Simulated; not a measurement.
# VO2Cu, LDA: a self-consistent calculation at fixed positions

Program: an electronic-structure code (development build), plane waves with its own PAW datasets. The cell is a known structure type with other elements put in, at an estimated volume. It was generated, and needn't be a real material.

## Input

Lengths are in Å, energies in eV and positions fractional. Keys for the starting density, mixing and convergence are left out.

```yaml
crystal:
  lattice:
    - [2.91341832, 0.0, 0.0]
    - [-1.45670916, 2.52309565, 0.0]
    - [-1.45670916, 0.84102853, 5.94040695]
  atoms:
    - { symbol: V, position: [0.0, 0.0, 0.0] }
    - { symbol: O, position: [0.1112, 0.8888, 0.3336] }
    - { symbol: O, position: [0.8888, 0.1112, 0.6664] }
    - { symbol: Cu, position: [0.5, 0.5, 0.5] }
kpoints:
  mp_grid: { grid: [7, 7, 3], shift: [0.0, 0.0, 0.0] }
magnetization:
  spin_polarized: false
scf:
  occupations: { method: fermi_dirac }
  lower_state_search: "off"
hamiltonian:
  pseudopotentials: { kind: paw }
  xc: lda
basis:
  ecutwfc: 420
```

## Result

- Free energy: -10524.2631 eV per cell, -2631.0658 eV per atom (its zero depends on the PAW datasets)
- Energy extrapolated to zero smearing: -10524.1751 eV per cell
- Valence electrons: 44
- k-points at the start of the run: 44
- Spin: not polarised

Electrons near each atom are the smooth valence density's integral over a sphere (radii in Å: V 1.40, O 0.95, Cu 1.40). The spheres may overlap, only waves up to 11 Å⁻¹ are summed, and the values aren't ionic charges.

| Atom | Electrons |
|---|---|
| V 1 | 12.21 |
| O 2 | 5.66 |
| O 3 | 5.66 |
| Cu 4 | 19.61 |

Long-wave Fourier components of the smooth valence density, as its integral over the cell times exp(-iG·r), in electrons:

| h k l | d, Å | Re | Im |
|---|---|---|---|
| 0 0 1 | 5.940 | -11.8 | 0.00 |
| 0 0 2 | 2.970 | 18.2 | 0.00 |
| 0 1 0 | 2.498 | -0.20 | 0.00 |
| 1 0 0 | 2.498 | -0.20 | 0.00 |
| 1 -1 -1 | 2.498 | -0.20 | 0.00 |
| 0 1 1 | 2.428 | 21.2 | 0.00 |
| 1 0 -1 | 2.428 | 21.2 | 0.00 |
| 1 -1 0 | 2.428 | 21.2 | 0.00 |
| 0 1 -1 | 2.196 | 12.2 | 0.00 |
| 1 0 1 | 2.196 | 12.2 | 0.00 |
| 1 -1 -2 | 2.196 | 12.2 | 0.00 |
| 0 1 2 | 2.059 | -11.6 | 0.00 |
| 1 0 -2 | 2.059 | -11.6 | 0.00 |
| 1 -1 1 | 2.059 | -11.6 | 0.00 |

This state isn't known to be the ground state.
